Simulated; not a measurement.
# Ge6Ti10, r2SCAN: a self-consistent calculation at fixed positions

Program: an electronic-structure code (development build), plane waves with its own PAW datasets. The cell is a known structure type with other elements put in, at an estimated volume. It was generated, and needn't be a real material.

## Input

Lengths are in Å, energies in eV and positions fractional. Keys for the starting density, mixing and convergence are left out.

```yaml
crystal:
  lattice:
    - [7.543951, 0.0, 0.0]
    - [-3.771975, 6.533255, 0.0]
    - [0.0, 0.0, 5.111779]
  atoms:
    - { symbol: Ge, position: [0.6, 0.0, 0.25] }
    - { symbol: Ge, position: [0.6, 0.6, 0.75] }
    - { symbol: Ge, position: [0.0, 0.6, 0.25] }
    - { symbol: Ge, position: [0.4, 0.0, 0.75] }
    - { symbol: Ge, position: [0.4, 0.4, 0.25] }
    - { symbol: Ge, position: [0.0, 0.4, 0.75] }
    - { symbol: Ti, position: [0.3333, 0.6667, 0.0] }
    - { symbol: Ti, position: [0.6666, 0.3333, 0.5] }
    - { symbol: Ti, position: [0.6667, 0.3333, 0.0] }
    - { symbol: Ti, position: [0.3334, 0.6667, 0.5] }
    - { symbol: Ti, position: [0.23, 0.0, 0.25] }
    - { symbol: Ti, position: [0.23, 0.23, 0.75] }
    - { symbol: Ti, position: [0.0, 0.23, 0.25] }
    - { symbol: Ti, position: [0.77, 0.0, 0.75] }
    - { symbol: Ti, position: [0.77, 0.77, 0.25] }
    - { symbol: Ti, position: [0.0, 0.77, 0.75] }
kpoints:
  mp_grid: { grid: [3, 3, 4], shift: [0.0, 0.0, 0.0] }
magnetization:
  spin_polarized: false
scf:
  occupations: { method: fermi_dirac }
  lower_state_search: "off"
hamiltonian:
  pseudopotentials: { kind: paw }
  xc: r2scan
basis:
  ecutwfc: 500
```

## Result

- Free energy: -50872.9144 eV per cell, -3179.5572 eV per atom (its zero depends on the PAW datasets)
- Energy extrapolated to zero smearing: -50872.7216 eV per cell
- Valence electrons: 204
- k-points at the start of the run: 14
- Spin: not polarised

Electrons near each atom are the smooth valence density's integral over a sphere (radii in Å: Ge 1.40, Ti 1.40). The spheres may overlap, only waves up to 11 Å⁻¹ are summed, and the values aren't ionic charges.

| Atom | Electrons |
|---|---|
| Ge 1 | 13.34 |
| Ge 2 | 13.34 |
| Ge 3 | 13.34 |
| Ge 4 | 13.34 |
| Ge 5 | 13.34 |
| Ge 6 | 13.34 |
| Ti 7 | 11.28 |
| Ti 8 | 11.28 |
| Ti 9 | 11.28 |
| Ti 10 | 11.28 |
| Ti 11 | 10.84 |
| Ti 12 | 10.84 |
| Ti 13 | 10.84 |
| Ti 14 | 10.84 |
| Ti 15 | 10.84 |
| Ti 16 | 10.84 |

Long-wave Fourier components of the smooth valence density, as its integral over the cell times exp(-iG·r), in electrons:

| h k l | d, Å | Re | Im |
|---|---|---|---|
| 0 1 0 | 6.533 | -10.5 | 0.00 |
| 1 0 0 | 6.533 | -10.5 | 0.00 |
| 1 -1 0 | 6.533 | -10.5 | 0.00 |
| 1 1 0 | 3.772 | -6.34 | 0.00 |
| 1 -2 0 | 3.772 | -6.34 | 0.00 |
| 2 -1 0 | 3.772 | -6.34 | 0.00 |
| 0 2 0 | 3.267 | 2.55 | 0.00 |
| 2 0 0 | 3.267 | 2.56 | 0.00 |
| 2 -2 0 | 3.267 | 2.56 | 0.00 |
| 1 -2 1 | 3.035 | 16.2 | 0.00 |
| 1 -2 -1 | 3.035 | -16.2 | 0.00 |
| 1 1 1 | 3.035 | 16.2 | 0.00 |
| 1 1 -1 | 3.035 | -16.2 | 0.00 |
| 2 -1 1 | 3.035 | -16.2 | 0.00 |

This state isn't known to be the ground state.
